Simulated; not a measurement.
# Fe2O2Br2, r2SCANh: a self-consistent calculation at fixed positions

Program: an electronic-structure code (development build), plane waves with its own PAW datasets. The cell is a known structure type with other elements put in, at an estimated volume. It was generated, and needn't be a real material.

## Input

Lengths are in Å, energies in eV and positions fractional. Keys for the starting density, mixing and convergence are left out.

```yaml
crystal:
  lattice:
    - [3.802711, 0.0, 0.0]
    - [0.0, 3.181559, 0.0]
    - [0.0, 0.0, 8.229527]
  atoms:
    - { symbol: Fe, position: [0.25, 0.25, 0.102], spin: 4.0 }
    - { symbol: Fe, position: [0.75, 0.75, 0.898], spin: -4.0 }
    - { symbol: O, position: [0.25, 0.75, 0.965] }
    - { symbol: O, position: [0.75, 0.25, 0.035] }
    - { symbol: Br, position: [0.25, 0.75, 0.32] }
    - { symbol: Br, position: [0.75, 0.25, 0.68] }
kpoints:
  mp_grid: { grid: [3, 3, 1], shift: [0, 0, 0] }
magnetization:
  spin_polarized: true
scf:
  occupations: { method: cold, width: 0.0166 }
hamiltonian:
  pseudopotentials: { kind: paw }
  xc: r2scanh
basis:
  ecutwfc: 500
```

## Result

The hybrid ran on the mesh above. Its free energy and density were then corrected to a 5×6×3 mesh, by adding the change that an r2SCAN run showed between the two meshes.

- Free energy: -15694.0572 eV per cell, -2615.6762 eV per atom (its zero depends on the PAW datasets)
- Valence electrons: 58
- k-points at the start of the run: 4
- Spin: collinear
- Total spin moment of the cell: about 0.0 μB

Electrons near each atom are the smooth valence density's integral over a sphere (radii in Å: Fe 1.40, O 0.95, Br 1.40). The spheres may overlap, only waves up to 11 Å⁻¹ are summed, and the values aren't ionic charges. The spin moments are the program's own, from other spheres that don't overlap.

| Atom | Electrons | Spin moment, μB |
|---|---|---|
| Fe 1 | 15.99 | 3.85 |
| Fe 2 | 15.99 | -3.85 |
| O 3 | 5.86 | 0.03 |
| O 4 | 5.86 | -0.03 |
| Br 5 | 6.24 | 0.20 |
| Br 6 | 6.24 | -0.20 |

Long-wave Fourier components of the smooth valence density, as its integral over the cell times exp(-iG·r), in electrons:

| h k l | d, Å | Re | Im |
|---|---|---|---|
| 0 0 1 | 8.229 | 30.1 | 0.00 |
| 0 0 2 | 4.115 | 11.0 | 0.00 |
| 1 0 1 | 3.452 | -18.7 | 0.00 |
| 1 0 -1 | 3.452 | 18.7 | 0.00 |
| 0 1 1 | 2.967 | -10.1 | 0.00 |
| 0 1 -1 | 2.967 | 10.1 | 0.00 |
| 1 0 2 | 2.793 | -13.2 | 0.00 |
| 1 0 -2 | 2.793 | 13.2 | 0.00 |
| 0 0 3 | 2.743 | 4.00 | 0.00 |
| 0 1 2 | 2.517 | -25.6 | 0.00 |
| 0 1 -2 | 2.517 | 25.6 | 0.00 |
| 1 1 0 | 2.440 | -8.39 | 0.00 |
| 1 -1 0 | 2.440 | 8.39 | 0.00 |
| 1 1 1 | 2.340 | -9.31 | 0.00 |

This state isn't known to be the ground state. A hybrid can settle in a wrong state on a partly filled d or f shell, so these values are doubtful.
